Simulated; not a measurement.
# KO2, a composed functional: a self-consistent calculation at fixed positions

Program: an electronic-structure code (development build), plane waves with its own PAW datasets. The cell is a known structure type with other elements put in, then strained and with its atoms displaced. It was generated, and needn't be a real material.

## Input

Lengths are in Å, energies in eV and positions fractional. Keys for the starting density, mixing and convergence are left out.

```yaml
crystal:
  lattice:
    - [-0.014116, 2.813849, 2.896952]
    - [2.98587, -0.062326, 2.945162]
    - [2.875581, 2.751771, 0.047962]
  atoms:
    - { symbol: K, position: [0.972557, 0.041225, 0.991088] }
    - { symbol: O, position: [0.307843, 0.247336, 0.19512] }
    - { symbol: O, position: [0.750663, 0.697004, 0.774288] }
kpoints:
  mp_grid: { grid: [4, 3, 4], shift: [0, 0, 0] }
magnetization:
  spin_polarized: false
scf:
  occupations: { method: gaussian, width: 0.1353 }
hamiltonian:
  pseudopotentials: { kind: paw }
  xc:
    exchange: pbe
    correlation: pbe
    exx: { coeff: 0.114, omega: 0.187 }
basis:
  ecutwfc: 420
```

## Result

The hybrid ran on the mesh above. Its free energy and density were then corrected to a 5×5×6 mesh, by adding the change that a PBE run showed between the two meshes.

- Free energy: -2663.8961 eV per cell, -887.9654 eV per atom (its zero depends on the PAW datasets)
- Valence electrons: 21
- k-points at the start of the run: 26
- Spin: not polarised

Electrons near each atom are the smooth valence density's integral over a sphere (radii in Å: K 1.40, O 0.95). The spheres may overlap, only waves up to 11 Å⁻¹ are summed, and the values aren't ionic charges.

| Atom | Electrons |
|---|---|
| K 1 | 8.11 |
| O 2 | 5.23 |
| O 3 | 5.23 |

Long-wave Fourier components of the smooth valence density, as the integral over the cell of the density times exp(-iG·r), in electrons:

| h k l | d, Å | Re | Im |
|---|---|---|---|
| 0 1 0 | 3.411 | 4.02 | -1.71 |
| 1 0 0 | 3.339 | 3.86 | 1.26 |
| 1 1 1 | 3.313 | 6.36 | -0.09 |
| 0 0 1 | 3.243 | 7.67 | 0.53 |
| 0 1 1 | 2.934 | -3.20 | -3.24 |
| 1 1 0 | 2.896 | -3.11 | -0.35 |
| 1 0 1 | 2.812 | -3.54 | 1.79 |
| 1 2 1 | 2.096 | 8.85 | 0.63 |
| 1 -1 0 | 2.076 | 8.53 | -0.83 |
| 1 0 -1 | 2.028 | 8.09 | -1.10 |
| 2 1 1 | 2.018 | 8.66 | -0.13 |
| 0 1 -1 | 2.016 | 8.20 | -0.50 |
| 1 1 2 | 1.988 | 8.35 | 1.08 |
| 0 2 1 | 1.799 | 2.39 | -0.83 |

This state isn't known to be the ground state.
